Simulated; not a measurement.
# TbB6, PBE +U: a self-consistent calculation at fixed positions

Program: an electronic-structure code (development build), plane waves with its own PAW datasets. The cell is a known structure type with other elements put in, at an estimated volume. It was generated, and needn't be a real material.

## Input

Lengths are in Å, energies in eV and positions fractional. Keys for the starting density, mixing and convergence are left out.

```yaml
crystal:
  lattice:
    - [4.11824186, 0.0, 0.0]
    - [0.0, 4.11824186, 0.0]
    - [0.0, 0.0, 4.11824186]
  atoms:
    - { symbol: Tb, position: [0.5, 0.5, 0.5] }
    - { symbol: B, position: [0.0, 0.0, 0.3019] }
    - { symbol: B, position: [0.0, 0.0, 0.6981] }
    - { symbol: B, position: [0.3019, 0.0, 0.0] }
    - { symbol: B, position: [0.6981, 0.0, 0.0] }
    - { symbol: B, position: [0.0, 0.3019, 0.0] }
    - { symbol: B, position: [0.0, 0.6981, 0.0] }
kpoints:
  mp_grid: { grid: [5, 5, 5], shift: [0.5, 0.5, 0.5] }
magnetization:
  spin_polarized: true
scf:
  occupations: { method: cold, width: 0.1139 }
hamiltonian:
  pseudopotentials: { kind: paw }
  xc: pbe
  hubbard: { projectors: atomic, sites: [{ species: Tb, l: f, u_eff: 5.44 }] }
basis:
  ecutwfc: 420
```

## Result

- Free energy: -10881.6315 eV per cell, -1554.5188 eV per atom (its zero depends on the PAW datasets)
- Energy extrapolated to zero smearing: -10881.6313 eV per cell
- Valence electrons: 37
- k-points at the start of the run: 63 (the crystal's symmetry wasn't imposed)
- Spin: collinear
- Total spin moment of the cell: about 6.0 μB

Electrons near each atom are the smooth valence density's integral over a sphere (radii in Å: Tb 1.40, B 1.15). The spheres may overlap, only waves up to 11 Å⁻¹ are summed, and the values aren't ionic charges. The spin moments are the program's own, from other spheres that don't overlap.

| Atom | Electrons | Spin moment, μB |
|---|---|---|
| Tb 1 | 16.56 | 5.97 |
| B 2 | 3.61 | 0.00 |
| B 3 | 3.61 | 0.00 |
| B 4 | 3.61 | 0.00 |
| B 5 | 3.61 | 0.00 |
| B 6 | 3.61 | 0.00 |
| B 7 | 3.61 | 0.00 |

Eigenvalues of the Hubbard occupation matrices (spin up; spin down):

- Tb 1 4f: 1.00 1.00 1.00 1.00 1.00 1.00 1.00; 0.01 0.01 0.01 0.02 0.03 0.04 1.00

Long-wave Fourier components of the smooth valence density, as its integral over the cell times exp(-iG·r), in electrons:

| h k l | d, Å | Re | Im |
|---|---|---|---|
| 0 0 1 | 4.118 | -7.15 | 0.00 |
| 0 1 0 | 4.118 | -7.15 | 0.00 |
| 1 0 0 | 4.118 | -7.15 | 0.00 |
| 0 1 1 | 2.912 | 12.1 | 0.00 |
| 0 1 -1 | 2.912 | 12.1 | 0.00 |
| 1 0 1 | 2.912 | 12.1 | 0.00 |
| 1 0 -1 | 2.912 | 12.1 | 0.00 |
| 1 1 0 | 2.912 | 12.1 | 0.00 |
| 1 -1 0 | 2.912 | 12.1 | 0.00 |
| 1 1 1 | 2.378 | -11.1 | 0.00 |
| 1 1 -1 | 2.378 | -11.2 | 0.00 |
| 1 -1 1 | 2.378 | -11.2 | 0.00 |
| 1 -1 -1 | 2.378 | -11.2 | 0.00 |
| 0 0 2 | 2.059 | 9.41 | 0.00 |

This state isn't known to be the ground state. An open f shell has many self-consistent states, and a run often ends in a higher one.
